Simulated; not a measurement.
# Cl6TeRb2, a composed functional: a self-consistent calculation at fixed positions

Program: an electronic-structure code (development build), plane waves with its own PAW datasets. The cell is a known structure type with other elements put in, then strained and with its atoms displaced. It was generated, and needn't be a real material.

## Input

Lengths are in Å, energies in eV and positions fractional. Keys for the starting density, mixing and convergence are left out.

```yaml
crystal:
  lattice:
    - [0.222428, 5.239875, 5.346941]
    - [5.017333, 0.269176, 5.300193]
    - [5.291695, 5.467489, -0.005186]
  atoms:
    - { symbol: Cl, position: [0.742708, 0.253998, 0.258248] }
    - { symbol: Cl, position: [0.234339, 0.765302, 0.254656] }
    - { symbol: Cl, position: [0.237119, 0.749926, 0.75393] }
    - { symbol: Cl, position: [0.7567, 0.250745, 0.738524] }
    - { symbol: Cl, position: [0.257103, 0.245565, 0.752905] }
    - { symbol: Cl, position: [0.759078, 0.739086, 0.238978] }
    - { symbol: Te, position: [0.002323, 0.994654, 0.986871] }
    - { symbol: Rb, position: [0.254572, 0.244875, 0.256031] }
    - { symbol: Rb, position: [0.754555, 0.741893, 0.742632] }
kpoints:
  mp_grid: { grid: [3, 3, 3], shift: [0.5, 0.5, 0.0] }
magnetization:
  spin_polarized: false
scf:
  occupations: { method: gaussian, width: 0.0333 }
  lower_state_search: "off"
hamiltonian:
  pseudopotentials: { kind: paw }
  xc: { exchange: { slater: 0.41, rpw86: 0.59 }, correlation: lda }
basis:
  ecutwfc: 420
```

## Result

- Free energy: -20051.6817 eV per cell, -2227.9646 eV per atom (its zero depends on the PAW datasets)
- Energy extrapolated to zero smearing: -20051.6817 eV per cell
- Valence electrons: 76
- k-points at the start of the run: 14
- Spin: not polarised

Electrons near each atom are the smooth valence density's integral over a sphere (radii in Å: Cl 1.28, Te 1.40, Rb 1.40). The spheres may overlap, only waves up to 11 Å⁻¹ are summed, and the values aren't ionic charges.

| Atom | Electrons |
|---|---|
| Cl 1 | 6.16 |
| Cl 2 | 6.16 |
| Cl 3 | 6.21 |
| Cl 4 | 6.17 |
| Cl 5 | 6.15 |
| Cl 6 | 6.15 |
| Te 7 | 13.78 |
| Rb 8 | 7.42 |
| Rb 9 | 7.42 |

Long-wave Fourier components of the smooth valence density, as the integral over the cell of the density times exp(-iG·r), in electrons:

| h k l | d, Å | Re | Im |
|---|---|---|---|
| 0 0 1 | 6.194 | 12.6 | 0.99 |
| 1 1 1 | 6.184 | 12.6 | 1.21 |
| 1 0 0 | 5.827 | 14.3 | -0.09 |
| 0 1 0 | 5.758 | 13.2 | 0.31 |
| 1 1 0 | 5.326 | 10.8 | 0.43 |
| 1 0 1 | 5.200 | 10.7 | 0.62 |
| 0 1 1 | 5.026 | 10.5 | 1.92 |
| 1 1 2 | 3.802 | 12.0 | 2.72 |
| 2 1 1 | 3.737 | 12.0 | 1.51 |
| 0 1 -1 | 3.705 | 12.1 | 0.54 |
| 1 0 -1 | 3.675 | 12.0 | -1.55 |
| 1 2 1 | 3.636 | 11.8 | 0.95 |
| 1 -1 0 | 3.451 | 11.6 | -3.29 |
| 2 1 2 | 3.226 | 7.52 | 1.62 |

This state isn't known to be the ground state.
